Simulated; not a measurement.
# Mg6Ge4, a composed functional: a self-consistent calculation at fixed positions

Program: an electronic-structure code (development build), plane waves with its own PAW datasets. The cell is a known structure type with other elements put in, then strained and with its atoms displaced. It was generated, and needn't be a real material.

## Input

Lengths are in Å, energies in eV and positions fractional. Keys for the starting density, mixing and convergence are left out.

```yaml
crystal:
  lattice:
    - [6.008646, 0.051866, 0.064836]
    - [0.051866, 5.997017, 0.030479]
    - [0.064836, 0.030479, 6.084067]
  atoms:
    - { symbol: Mg, position: [0.936271, 0.479191, 0.499517] }
    - { symbol: Mg, position: [0.993848, 0.496365, 0.042449] }
    - { symbol: Mg, position: [0.499984, 0.008137, 0.498917] }
    - { symbol: Mg, position: [0.019297, 0.044036, 0.472929] }
    - { symbol: Mg, position: [0.488874, 0.014871, 0.059223] }
    - { symbol: Mg, position: [0.560836, 0.512334, 0.976116] }
    - { symbol: Ge, position: [0.21462, 0.258855, 0.282665] }
    - { symbol: Ge, position: [0.212165, 0.715288, 0.760347] }
    - { symbol: Ge, position: [0.747766, 0.763586, 0.220136] }
    - { symbol: Ge, position: [0.707554, 0.228132, 0.793942] }
kpoints:
  mp_grid: { grid: [2, 2, 2], shift: [0, 0, 0] }
magnetization:
  spin_polarized: false
scf:
  occupations: { method: fermi_dirac, width: 0.1186 }
hamiltonian:
  pseudopotentials: { kind: paw }
  xc: { preset: r2scan0, exx: 0.337 }
basis:
  ecutwfc: 500
```

## Result

The hybrid ran on the mesh above. Its free energy and density were then corrected to a 3×3×3 mesh, by adding the change that an r2SCAN run showed between the two meshes.

- Free energy: -28758.8287 eV per cell, -2875.8829 eV per atom (its zero depends on the PAW datasets)
- Valence electrons: 116
- k-points at the start of the run: 8
- Spin: not polarised

Electrons near each atom are the smooth valence density's integral over a sphere (radii in Å: Mg 1.40, Ge 1.40). The spheres may overlap, only waves up to 11 Å⁻¹ are summed, and the values aren't ionic charges.

| Atom | Electrons |
|---|---|
| Mg 1 | 9.11 |
| Mg 2 | 9.29 |
| Mg 3 | 9.04 |
| Mg 4 | 9.34 |
| Mg 5 | 9.26 |
| Mg 6 | 9.33 |
| Ge 7 | 13.35 |
| Ge 8 | 12.86 |
| Ge 9 | 13.21 |
| Ge 10 | 13.19 |

Long-wave Fourier components of the smooth valence density, as its integral over the cell times exp(-iG·r), in electrons:

| h k l | d, Å | Re | Im |
|---|---|---|---|
| 0 0 1 | 6.083 | 3.18 | -5.91 |
| 1 0 0 | 6.007 | 2.17 | 5.60 |
| 0 1 0 | 5.996 | -0.94 | -4.67 |
| 1 0 1 | 4.320 | -15.8 | 3.18 |
| 0 1 1 | 4.291 | -16.5 | 0.85 |
| 1 1 0 | 4.280 | -18.6 | -2.26 |
| 0 1 -1 | 4.249 | -14.5 | 10.2 |
| 1 0 -1 | 4.229 | -15.6 | 11.6 |
| 1 -1 0 | 4.208 | -16.5 | -2.56 |
| 1 1 1 | 3.538 | -6.79 | 49.0 |
| 1 -1 1 | 3.474 | 2.18 | -39.2 |
| 1 1 -1 | 3.465 | 12.6 | -39.1 |
| 1 -1 -1 | 3.448 | -8.77 | 33.1 |
| 0 0 2 | 3.041 | 2.99 | 2.96 |

This state isn't known to be the ground state.
